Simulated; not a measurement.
# TaAs, a composed functional: a self-consistent calculation at fixed positions

Program: an electronic-structure code (development build), plane waves with its own PAW datasets. The system is an isolated atom, molecule or cluster in a periodic box.

## Input

Lengths are in Å, energies in eV and positions fractional. Keys for the starting density, mixing and convergence are left out.

```yaml
crystal:
  lattice:
    - [13.73952, 0.0, 0.0]
    - [0.0, 13.378096, 0.0]
    - [0.0, 0.0, 13.135623]
  atoms:
    - { symbol: Ta, position: [0.655853, 0.628772, 0.11633] }
    - { symbol: As, position: [0.492836, 0.825972, 0.965102] }
kpoints:
  mp_grid: { grid: [1, 1, 1], shift: [0.0, 0.0, 0.0] }
magnetization:
  spin_polarized: false
scf:
  occupations: { method: fermi_dirac, width: 0.0272 }
  lower_state_search: "off"
hamiltonian:
  pseudopotentials: { kind: paw }
  xc: { exchange: { slater: 0.52, rpw86: 0.48 }, correlation: lyp }
basis:
  ecutwfc: 420
```

## Result

- Free energy: -14577.6390 eV per cell, -7288.8195 eV per atom (its zero depends on the PAW datasets)
- Energy extrapolated to zero smearing: -14577.5840 eV per cell
- Valence electrons: 28
- k-points at the start of the run: 1
- Spin: not polarised

Electrons near each atom are the smooth valence density's integral over a sphere (radii in Å: Ta 1.40, As 1.40). The spheres may overlap, only waves up to 11 Å⁻¹ are summed, and the values aren't ionic charges.

| Atom | Electrons |
|---|---|
| Ta 1 | 10.59 |
| As 2 | 13.43 |

Long-wave Fourier components of the smooth valence density, as its integral over the cell times exp(-iG·r), in electrons:

| h k l | d, Å | Re | Im |
|---|---|---|---|
| 1 0 0 | 13.739 | -21.6 | 9.56 |
| 0 1 0 | 13.378 | -1.69 | 22.0 |
| 0 0 1 | 13.136 | 23.5 | -4.98 |
| 1 1 0 | 9.585 | -8.56 | -24.5 |
| 1 -1 0 | 9.585 | 4.50 | 10.5 |
| 1 0 1 | 9.495 | -12.3 | 7.95 |
| 1 0 -1 | 9.495 | -25.5 | 5.38 |
| 0 1 1 | 9.373 | 3.30 | 25.6 |
| 0 1 -1 | 9.373 | -2.54 | 12.0 |
| 1 1 1 | 7.743 | -12.1 | -20.3 |
| 1 1 -1 | 7.743 | -2.95 | -21.0 |
| 1 -1 1 | 7.743 | -2.32 | 1.55 |
| 1 -1 -1 | 7.743 | 5.39 | 19.4 |
| 2 0 0 | 6.870 | 9.56 | -8.94 |

This state isn't known to be the ground state.
